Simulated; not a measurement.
# PaNa3F8, PBE: a self-consistent calculation at fixed positions

Program: an electronic-structure code (development build), plane waves with its own PAW datasets. The cell is strained, with displaced atoms. It was generated, and needn't be a real material.

## Input

Lengths are in Å, energies in eV and positions fractional. Keys for the starting density, mixing and convergence are left out.

```yaml
crystal:
  lattice:
    - [-0.010976, 5.38821, 0.07111]
    - [5.4012, -0.010976, -0.048356]
    - [2.743314, 2.617735, -5.437595]
  atoms:
    - { symbol: Pa, position: [0.999794, 0.993682, 0.001532] }
    - { symbol: Na, position: [0.250697, 0.746126, 0.498] }
    - { symbol: Na, position: [0.748598, 0.250114, 0.499053] }
    - { symbol: Na, position: [0.498892, 0.50288, 0.003099] }
    - { symbol: F, position: [0.353319, 0.34898, 0.774008] }
    - { symbol: F, position: [0.349691, 0.894295, 0.763688] }
    - { symbol: F, position: [0.878837, 0.874047, 0.769127] }
    - { symbol: F, position: [0.878855, 0.349324, 0.769726] }
    - { symbol: F, position: [0.643457, 0.115956, 0.241329] }
    - { symbol: F, position: [0.64514, 0.643038, 0.234393] }
    - { symbol: F, position: [0.110029, 0.653164, 0.234519] }
    - { symbol: F, position: [0.120663, 0.11147, 0.234765] }
kpoints:
  mp_grid: { grid: [4, 4, 4], shift: [0.5, 0.5, 0.0] }
magnetization:
  spin_polarized: false
scf:
  occupations: { method: fermi_dirac }
  lower_state_search: "off"
hamiltonian:
  pseudopotentials: { kind: paw }
  xc: pbe
basis:
  ecutwfc: 420
```

## Result

- Free energy: -24591.7765 eV per cell, -2049.3147 eV per atom (its zero depends on the PAW datasets)
- Energy extrapolated to zero smearing: -24591.7765 eV per cell
- Valence electrons: 96
- k-points at the start of the run: 32
- Spin: not polarised

Electrons near each atom are the smooth valence density's integral over a sphere (radii in Å: Pa 1.40, Na 1.40, F 0.96). The spheres may overlap, only waves up to 11 Å⁻¹ are summed, and the values aren't ionic charges.

| Atom | Electrons |
|---|---|
| Pa 1 | 9.88 |
| Na 2 | 8.34 |
| Na 3 | 8.35 |
| Na 4 | 8.36 |
| F 5 | 6.73 |
| F 6 | 6.74 |
| F 7 | 6.74 |
| F 8 | 6.74 |
| F 9 | 6.72 |
| F 10 | 6.74 |
| F 11 | 6.76 |
| F 12 | 6.74 |

Long-wave Fourier components of the smooth valence density, as its integral over the cell times exp(-iG·r), in electrons:

| h k l | d, Å | Re | Im |
|---|---|---|---|
| 0 0 1 | 5.447 | 6.44 | -0.48 |
| 1 0 0 | 4.880 | 3.73 | 0.13 |
| 0 1 1 | 4.873 | 4.38 | 0.39 |
| 0 1 0 | 4.805 | 4.40 | 0.40 |
| 1 0 1 | 4.779 | 4.12 | -0.16 |
| 1 -1 0 | 3.821 | -0.08 | -1.87 |
| 1 1 1 | 3.807 | -0.48 | -0.97 |
| 1 -1 -1 | 3.175 | 26.4 | -0.30 |
| 1 1 0 | 3.129 | 24.9 | 0.30 |
| 1 1 2 | 3.111 | 24.7 | 0.09 |
| 1 -1 1 | 3.083 | 25.7 | -0.38 |
| 1 0 -1 | 3.048 | -4.02 | -0.28 |
| 0 1 2 | 3.038 | -4.32 | 0.38 |
| 0 1 -1 | 2.989 | -5.16 | 0.05 |

This state isn't known to be the ground state.
